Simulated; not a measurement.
# Pb4O4H2I2, a composed functional: a self-consistent calculation at fixed positions

Program: an electronic-structure code (development build), plane waves with its own PAW datasets. The cell is strained, with displaced atoms. It was generated, and needn't be a real material.

## Input

Lengths are in Å, energies in eV and positions fractional. Keys for the starting density, mixing and convergence are left out.

```yaml
crystal:
  lattice:
    - [0.038899, 4.023967, -0.015764]
    - [6.652526, -1.946902, 0.054775]
    - [3.226522, 0.066577, -8.720099]
  atoms:
    - { symbol: Pb, position: [0.652824, 0.301481, 0.458912] }
    - { symbol: Pb, position: [0.3515, 0.699798, 0.537346] }
    - { symbol: Pb, position: [0.658483, 0.326805, 0.859007] }
    - { symbol: Pb, position: [0.324719, 0.671301, 0.144196] }
    - { symbol: O, position: [0.752842, 0.494695, 0.608886] }
    - { symbol: O, position: [0.259165, 0.503123, 0.39012] }
    - { symbol: O, position: [0.741665, 0.475517, 0.174723] }
    - { symbol: O, position: [0.258193, 0.523101, 0.826759] }
    - { symbol: H, position: [0.684467, 0.383042, 0.117968] }
    - { symbol: H, position: [0.310795, 0.619037, 0.885557] }
    - { symbol: I, position: [0.490949, 0.985824, 0.766227] }
    - { symbol: I, position: [0.498597, 0.013484, 0.231451] }
kpoints:
  mp_grid: { grid: [5, 3, 2], shift: [0.0, 0.5, 0.5] }
magnetization:
  spin_polarized: false
scf:
  occupations: { method: gaussian, width: 0.0656 }
  lower_state_search: "off"
hamiltonian:
  pseudopotentials: { kind: paw }
  xc: { exchange: { rpbe: 0.76, rpw86: 0.24 }, correlation: pbe }
basis:
  ecutwfc: 420
```

## Result

- Free energy: -65126.9688 eV per cell, -5427.2474 eV per atom (its zero depends on the PAW datasets)
- Energy extrapolated to zero smearing: -65126.9688 eV per cell
- Valence electrons: 116
- k-points at the start of the run: 15
- Spin: not polarised

Electrons near each atom are the smooth valence density's integral over a sphere (radii in Å: Pb 1.40, O 0.95, H 0.66, I 1.40). The spheres may overlap, only waves up to 11 Å⁻¹ are summed, and the values aren't ionic charges.

| Atom | Electrons |
|---|---|
| Pb 1 | 12.06 |
| Pb 2 | 12.05 |
| Pb 3 | 12.11 |
| Pb 4 | 12.14 |
| O 5 | 5.69 |
| O 6 | 5.70 |
| O 7 | 5.89 |
| O 8 | 5.85 |
| H 9 | 1.15 |
| H 10 | 1.06 |
| I 11 | 15.29 |
| I 12 | 15.31 |

Long-wave Fourier components of the smooth valence density, as its integral over the cell times exp(-iG·r), in electrons:

| h k l | d, Å | Re | Im |
|---|---|---|---|
| 0 0 1 | 8.742 | -7.65 | -0.48 |
| 0 1 0 | 6.273 | -12.6 | -0.09 |
| 0 1 1 | 6.191 | 12.2 | 0.11 |
| 0 1 -1 | 4.432 | 0.62 | -0.51 |
| 0 0 2 | 4.371 | -16.0 | 0.19 |
| 0 1 2 | 4.347 | -1.67 | -0.65 |
| 1 0 0 | 3.849 | -45.8 | -1.13 |
| 1 -1 0 | 3.814 | -46.5 | -1.09 |
| 1 0 1 | 3.678 | -3.16 | -0.68 |
| 1 -1 -1 | 3.625 | -2.54 | -0.99 |
| 1 0 -1 | 3.385 | 5.77 | -0.21 |
| 1 -1 1 | 3.379 | 4.13 | -0.13 |
| 0 2 1 | 3.335 | -2.64 | -0.12 |
| 0 2 0 | 3.136 | 17.6 | 0.29 |

This state isn't known to be the ground state.
